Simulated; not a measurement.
# Co2O2Cl2, r2SCAN with spin-orbit coupling: a self-consistent calculation at fixed positions

Program: an electronic-structure code (development build), plane waves with its own PAW datasets. The cell is a known structure type with other elements put in, at an estimated volume. It was generated, and needn't be a real material.

## Input

Lengths are in Å, energies in eV and positions fractional. Keys for the starting density, mixing and convergence are left out.

```yaml
crystal:
  lattice:
    - [3.55595, 0.0, 0.0]
    - [0.0, 3.546127, 0.0]
    - [0.0, 0.0, 7.534292]
  atoms:
    - { symbol: Co, position: [0.0, 0.5, 0.07], spin: 3, spin_axis: [0.0, 0.0, 1.0] }
    - { symbol: Co, position: [0.5, 0.0, 0.93], spin: -3, spin_axis: [0.0, 0.0, 1.0] }
    - { symbol: O, position: [0.0, 0.0, 0.94] }
    - { symbol: O, position: [0.5, 0.5, 0.06] }
    - { symbol: Cl, position: [0.0, 0.0, 0.3] }
    - { symbol: Cl, position: [0.5, 0.5, 0.7] }
kpoints:
  mp_grid: { grid: [5, 5, 3], shift: [0.5, 0.5, 0.5] }
magnetization:
  noncollinear: true
  spin_orbit: true
scf:
  occupations: { method: fermi_dirac }
hamiltonian:
  pseudopotentials: { kind: paw_fr }
  xc: r2scan
basis:
  ecutwfc: 500
```

## Result

- Free energy: -13562.9871 eV per cell, -2260.4978 eV per atom (its zero depends on the PAW datasets)
- Energy extrapolated to zero smearing: -13562.9409 eV per cell
- Valence electrons: 60
- k-points at the start of the run: 22
- Spin: spinor wavefunctions
- Total spin moment of the cell: about (0.0, 0.0, 0.0) μB

Electrons near each atom are the smooth valence density's integral over a sphere (radii in Å: Co 1.39, O 0.95, Cl 1.28). The spheres may overlap, only waves up to 11 Å⁻¹ are summed, and the values aren't ionic charges. The spin moments are the program's own, under a smooth weight round each atom that overlaps its neighbours', so an atom can show some of a neighbour's spin and they needn't add up to the total.

| Atom | Electrons | Spin moment (x, y, z), μB |
|---|---|---|
| Co 1 | 17.46 | 0.00, 0.00, 2.06 |
| Co 2 | 17.46 | 0.00, 0.00, -2.06 |
| O 3 | 5.83 | 0.00, 0.00, -0.35 |
| O 4 | 5.83 | 0.00, 0.00, 0.35 |
| Cl 5 | 6.16 | 0.00, 0.00, 0.12 |
| Cl 6 | 6.16 | 0.00, 0.00, -0.12 |

Long-wave Fourier components of the smooth valence density, as its integral over the cell times exp(-iG·r), in electrons:

| h k l | d, Å | Re | Im |
|---|---|---|---|
| 0 0 1 | 7.534 | 35.5 | 0.00 |
| 0 0 2 | 3.767 | 17.2 | 0.00 |
| 1 0 1 | 3.216 | 0.00 | -14.7 |
| 1 0 -1 | 3.216 | 0.00 | 14.7 |
| 0 1 1 | 3.208 | 0.00 | 6.97 |
| 0 1 -1 | 3.208 | 0.00 | -6.97 |
| 1 0 2 | 2.586 | 0.00 | -9.16 |
| 1 0 -2 | 2.586 | 0.00 | 9.16 |
| 0 1 2 | 2.582 | 0.00 | 26.2 |
| 0 1 -2 | 2.582 | 0.00 | -26.2 |
| 0 0 3 | 2.511 | 13.0 | 0.00 |
| 1 1 0 | 2.511 | -9.59 | 0.00 |
| 1 -1 0 | 2.511 | -9.59 | 0.00 |
| 1 1 1 | 2.382 | -14.2 | 0.00 |

This state isn't known to be the ground state.
